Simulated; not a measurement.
# Bi4Ce2Au2, PBE: a self-consistent calculation at fixed positions

Program: an electronic-structure code (development build), plane waves with its own PAW datasets. The cell is strained, with displaced atoms. It was generated, and needn't be a real material.

## Input

Lengths are in Å, energies in eV and positions fractional. Keys for the starting density, mixing and convergence are left out.

```yaml
crystal:
  lattice:
    - [4.584361, 0.081248, -0.008784]
    - [0.081248, 4.821988, 0.037666]
    - [-0.01886, 0.080877, 9.694472]
  atoms:
    - { symbol: Bi, position: [0.261837, 0.201731, 0.811972] }
    - { symbol: Bi, position: [0.760192, 0.731397, 0.189177] }
    - { symbol: Ce, position: [0.697281, 0.690659, 0.780122] }
    - { symbol: Ce, position: [0.266644, 0.26011, 0.220071] }
    - { symbol: Bi, position: [0.791262, 0.237332, 0.493201] }
    - { symbol: Bi, position: [0.219686, 0.752855, 0.51055] }
    - { symbol: Au, position: [0.712516, 0.265801, 0.023579] }
    - { symbol: Au, position: [0.235798, 0.784811, 0.969441] }
kpoints:
  mp_grid: { grid: [4, 4, 2], shift: [0.0, 0.0, 0.5] }
magnetization:
  spin_polarized: false
scf:
  occupations: { method: fermi_dirac }
  lower_state_search: "off"
hamiltonian:
  pseudopotentials: { kind: paw }
  xc: pbe
basis:
  ecutwfc: 420
```

## Result

- Free energy: -89039.3317 eV per cell, -11129.9165 eV per atom (its zero depends on the PAW datasets)
- Energy extrapolated to zero smearing: -89039.1068 eV per cell
- Valence electrons: 122
- k-points at the start of the run: 16
- Spin: not polarised

Electrons near each atom are the smooth valence density's integral over a sphere (radii in Å: Bi 1.40, Ce 1.40, Au 1.40). The spheres may overlap, only waves up to 11 Å⁻¹ are summed, and the values aren't ionic charges.

| Atom | Electrons |
|---|---|
| Bi 1 | 13.03 |
| Bi 2 | 12.93 |
| Ce 3 | 9.38 |
| Ce 4 | 9.36 |
| Bi 5 | 12.85 |
| Bi 6 | 12.85 |
| Au 7 | 17.96 |
| Au 8 | 18.02 |

Long-wave Fourier components of the smooth valence density, as its integral over the cell times exp(-iG·r), in electrons:

| h k l | d, Å | Re | Im |
|---|---|---|---|
| 0 0 1 | 9.694 | 22.3 | 1.07 |
| 0 0 2 | 4.847 | 20.9 | 0.90 |
| 0 1 0 | 4.819 | 1.56 | -0.35 |
| 1 0 0 | 4.582 | -0.70 | -0.90 |
| 0 1 1 | 4.344 | 0.26 | 2.38 |
| 0 1 -1 | 4.288 | 1.31 | -3.18 |
| 1 0 -1 | 4.150 | -19.4 | 1.90 |
| 1 0 1 | 4.136 | 4.67 | -2.31 |
| 0 1 2 | 3.446 | 4.96 | 2.85 |
| 0 1 -2 | 3.390 | 1.71 | -4.05 |
| 1 1 0 | 3.380 | 16.1 | -5.11 |
| 1 0 -2 | 3.337 | -10.6 | 0.17 |
| 1 0 2 | 3.323 | 19.1 | 0.15 |
| 1 -1 0 | 3.265 | -13.7 | -12.0 |

This state isn't known to be the ground state.
